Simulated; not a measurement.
# Cs4F8O2Sb2, revPBE: a self-consistent calculation at fixed positions

Program: an electronic-structure code (development build), plane waves with its own PAW datasets. The cell is a known structure type with other elements put in, at an estimated volume, with no exact symmetry. It was generated, and needn't be a real material.

## Input

Lengths are in Å, energies in eV and positions fractional. Keys for the starting density, mixing and convergence are left out.

```yaml
crystal:
  lattice:
    - [6.45852087, -0.06436044, -0.04390808]
    - [3.2996306, -7.5729715, -0.02936412]
    - [0.04702969, -0.00725857, -7.01999889]
  atoms:
    - { symbol: Cs, position: [0.557285, 0.879374, 0.786593] }
    - { symbol: Cs, position: [0.419713, 0.141436, 0.241739] }
    - { symbol: F, position: [0.109402, 0.210802, 0.981016] }
    - { symbol: F, position: [0.901814, 0.789045, 0.457658] }
    - { symbol: F, position: [0.31052, 0.799315, 0.061271] }
    - { symbol: F, position: [0.662794, 0.232609, 0.556301] }
    - { symbol: F, position: [0.882596, 0.791394, 0.072822] }
    - { symbol: F, position: [0.142147, 0.252404, 0.586097] }
    - { symbol: F, position: [0.695413, 0.190697, 0.971221] }
    - { symbol: F, position: [0.329676, 0.76052, 0.416557] }
    - { symbol: Cs, position: [0.22817, 0.508805, 0.733949] }
    - { symbol: Cs, position: [0.775853, 0.479502, 0.302153] }
    - { symbol: O, position: [0.756688, 0.44673, 0.757989] }
    - { symbol: O, position: [0.222846, 0.561236, 0.259501] }
    - { symbol: Sb, position: [0.892679, 0.19495, 0.750235] }
    - { symbol: Sb, position: [0.080954, 0.78146, 0.235767] }
kpoints:
  mp_grid: { grid: [3, 3, 3], shift: [0.5, 0.5, 0.0] }
magnetization:
  spin_polarized: false
scf:
  occupations: { method: fermi_dirac }
  lower_state_search: "off"
hamiltonian:
  pseudopotentials: { kind: paw }
  xc: revpbe
basis:
  ecutwfc: 420
```

## Result

- Free energy: -43312.2483 eV per cell, -2707.0155 eV per atom (its zero depends on the PAW datasets)
- Energy extrapolated to zero smearing: -43312.1247 eV per cell
- Valence electrons: 134
- k-points at the start of the run: 14
- Spin: not polarised

Electrons near each atom are the smooth valence density's integral over a sphere (radii in Å: Cs 1.40, F 0.96, O 0.95, Sb 1.40). The spheres may overlap, only waves up to 11 Å⁻¹ are summed, and the values aren't ionic charges.

| Atom | Electrons |
|---|---|
| Cs 1 | 6.72 |
| Cs 2 | 6.74 |
| F 3 | 6.70 |
| F 4 | 6.75 |
| F 5 | 6.73 |
| F 6 | 6.76 |
| F 7 | 6.89 |
| F 8 | 6.72 |
| F 9 | 6.74 |
| F 10 | 6.72 |
| Cs 11 | 6.72 |
| Cs 12 | 6.72 |
| O 13 | 5.63 |
| O 14 | 5.90 |
| Sb 15 | 13.56 |
| Sb 16 | 15.05 |

Long-wave Fourier components of the smooth valence density, as its integral over the cell times exp(-iG·r), in electrons:

| h k l | d, Å | Re | Im |
|---|---|---|---|
| 0 1 0 | 7.540 | 2.01 | -0.75 |
| 0 0 1 | 7.019 | 1.23 | -2.45 |
| 1 1 0 | 5.978 | 16.3 | 5.42 |
| 1 0 0 | 5.895 | 20.3 | -0.45 |
| 0 1 1 | 5.142 | 43.2 | 1.26 |
| 0 1 -1 | 5.133 | -25.9 | 0.06 |
| 1 1 1 | 4.581 | 20.6 | -2.60 |
| 1 0 1 | 4.540 | -18.4 | -1.71 |
| 1 1 -1 | 4.522 | -19.5 | -2.28 |
| 1 0 -1 | 4.489 | 20.8 | 1.57 |
| 1 2 0 | 4.004 | -21.6 | 3.04 |
| 1 -1 0 | 3.930 | -20.2 | 0.31 |
| 0 2 0 | 3.770 | -44.4 | -0.48 |
| 0 0 2 | 3.510 | -9.33 | -3.92 |

This state isn't known to be the ground state.
